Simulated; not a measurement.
# Co3As2, PBE: a self-consistent calculation at fixed positions

Program: an electronic-structure code (development build), plane waves with its own PAW datasets. The cell is a known structure type with other elements put in, then strained and with its atoms displaced. It was generated, and needn't be a real material.

## Input

Lengths are in Å, energies in eV and positions fractional. Keys for the starting density, mixing and convergence are left out.

```yaml
crystal:
  lattice:
    - [-0.008328, 3.454871, 0.137607]
    - [3.581006, -0.008328, -0.035574]
    - [1.838456, 1.521676, -5.038069]
  atoms:
    - { symbol: Co, position: [0.997369, 0.023682, 0.000668] }
    - { symbol: Co, position: [0.743826, 0.282187, 0.493956] }
    - { symbol: Co, position: [0.229707, 0.741218, 0.499314] }
    - { symbol: As, position: [0.343179, 0.362348, 0.288938] }
    - { symbol: As, position: [0.632644, 0.662033, 0.722534] }
kpoints:
  mp_grid: { grid: [5, 5, 4], shift: [0.0, 0.0, 0.0] }
magnetization:
  spin_polarized: false
scf:
  occupations: { method: fermi_dirac, width: 0.019 }
  lower_state_search: "off"
hamiltonian:
  pseudopotentials: { kind: paw }
  xc: pbe
basis:
  ecutwfc: 420
```

## Result

- Free energy: -25086.5815 eV per cell, -5017.3163 eV per atom (its zero depends on the PAW datasets)
- Energy extrapolated to zero smearing: -25086.5776 eV per cell
- Valence electrons: 81
- k-points at the start of the run: 51
- Spin: not polarised

Electrons near each atom are the smooth valence density's integral over a sphere (radii in Å: Co 1.39, As 1.40). The spheres may overlap, only waves up to 11 Å⁻¹ are summed, and the values aren't ionic charges.

| Atom | Electrons |
|---|---|
| Co 1 | 16.20 |
| Co 2 | 18.42 |
| Co 3 | 18.35 |
| As 4 | 15.52 |
| As 5 | 15.20 |

Long-wave Fourier components of the smooth valence density, as its integral over the cell times exp(-iG·r), in electrons:

| h k l | d, Å | Re | Im |
|---|---|---|---|
| 0 0 1 | 5.076 | -20.5 | -0.52 |
| 0 1 1 | 3.398 | 1.83 | -0.57 |
| 0 1 0 | 3.356 | -2.90 | -0.76 |
| 1 0 0 | 3.345 | 1.32 | -0.68 |
| 1 0 1 | 3.188 | -1.12 | -0.45 |
| 0 0 2 | 2.538 | 18.3 | 2.07 |
| 1 0 -1 | 2.517 | 25.8 | 1.93 |
| 1 -1 0 | 2.487 | 6.03 | 0.98 |
| 0 1 2 | 2.484 | 24.0 | -3.97 |
| 1 1 1 | 2.479 | 6.13 | -2.89 |
| 0 1 -1 | 2.435 | 30.1 | -2.56 |
| 1 0 2 | 2.324 | 25.6 | 0.16 |
| 1 -1 -1 | 2.299 | 29.0 | 4.15 |
| 1 1 0 | 2.266 | 27.0 | -1.19 |

This state isn't known to be the ground state.
